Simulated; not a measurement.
# Si2Al2Sc, PBE: a self-consistent calculation at fixed positions

Program: an electronic-structure code (development build), plane waves with its own PAW datasets. The cell is a known structure type with other elements put in, then strained and with its atoms displaced. It was generated, and needn't be a real material.

## Input

Lengths are in Å, energies in eV and positions fractional. Keys for the starting density, mixing and convergence are left out.

```yaml
crystal:
  lattice:
    - [2.032675, 3.532363, -0.006909]
    - [-2.033903, 3.533071, 0.004439]
    - [-0.018161, -0.002282, 6.514138]
  atoms:
    - { symbol: Si, position: [0.33925, 0.326704, 0.265349] }
    - { symbol: Si, position: [0.657418, 0.66862, 0.736696] }
    - { symbol: Al, position: [0.318277, 0.362092, 0.647465] }
    - { symbol: Al, position: [0.648933, 0.677962, 0.353532] }
    - { symbol: Sc, position: [0.007173, 0.002415, 0.999615] }
kpoints:
  mp_grid: { grid: [5, 5, 3], shift: [0.0, 0.0, 0.5] }
magnetization:
  spin_polarized: false
scf:
  occupations: { method: fermi_dirac }
  lower_state_search: "off"
hamiltonian:
  pseudopotentials: { kind: paw }
  xc: pbe
basis:
  ecutwfc: 420
```

## Result

- Free energy: -4483.7140 eV per cell, -896.7428 eV per atom (its zero depends on the PAW datasets)
- Energy extrapolated to zero smearing: -4483.6861 eV per cell
- Valence electrons: 25
- k-points at the start of the run: 38
- Spin: not polarised

Electrons near each atom are the smooth valence density's integral over a sphere (radii in Å: Si 1.40, Al 1.40, Sc 1.40). The spheres may overlap, only waves up to 11 Å⁻¹ are summed, and the values aren't ionic charges.

| Atom | Electrons |
|---|---|
| Si 1 | 3.61 |
| Si 2 | 3.61 |
| Al 3 | 2.33 |
| Al 4 | 2.33 |
| Sc 5 | 9.44 |

Long-wave Fourier components of the smooth valence density, as its integral over the cell times exp(-iG·r), in electrons:

| h k l | d, Å | Re | Im |
|---|---|---|---|
| 0 0 1 | 6.514 | 6.35 | 0.04 |
| 1 1 0 | 3.533 | 4.76 | -0.47 |
| 0 1 0 | 3.525 | 4.60 | -0.02 |
| 1 0 0 | 3.524 | 4.45 | -0.44 |
| 0 0 2 | 3.257 | 3.56 | 0.07 |
| 1 1 -1 | 3.106 | 5.53 | -0.51 |
| 1 0 -1 | 3.106 | 8.23 | -0.34 |
| 0 1 1 | 3.106 | 5.55 | -0.26 |
| 1 1 1 | 3.104 | 8.21 | -0.31 |
| 0 1 -1 | 3.094 | 8.32 | 0.00 |
| 1 0 1 | 3.093 | 5.64 | -0.17 |
| 1 0 -2 | 2.398 | 5.43 | -0.21 |
| 0 1 2 | 2.398 | 5.57 | -0.03 |
| 1 1 -2 | 2.395 | 5.54 | -0.30 |

This state isn't known to be the ground state.
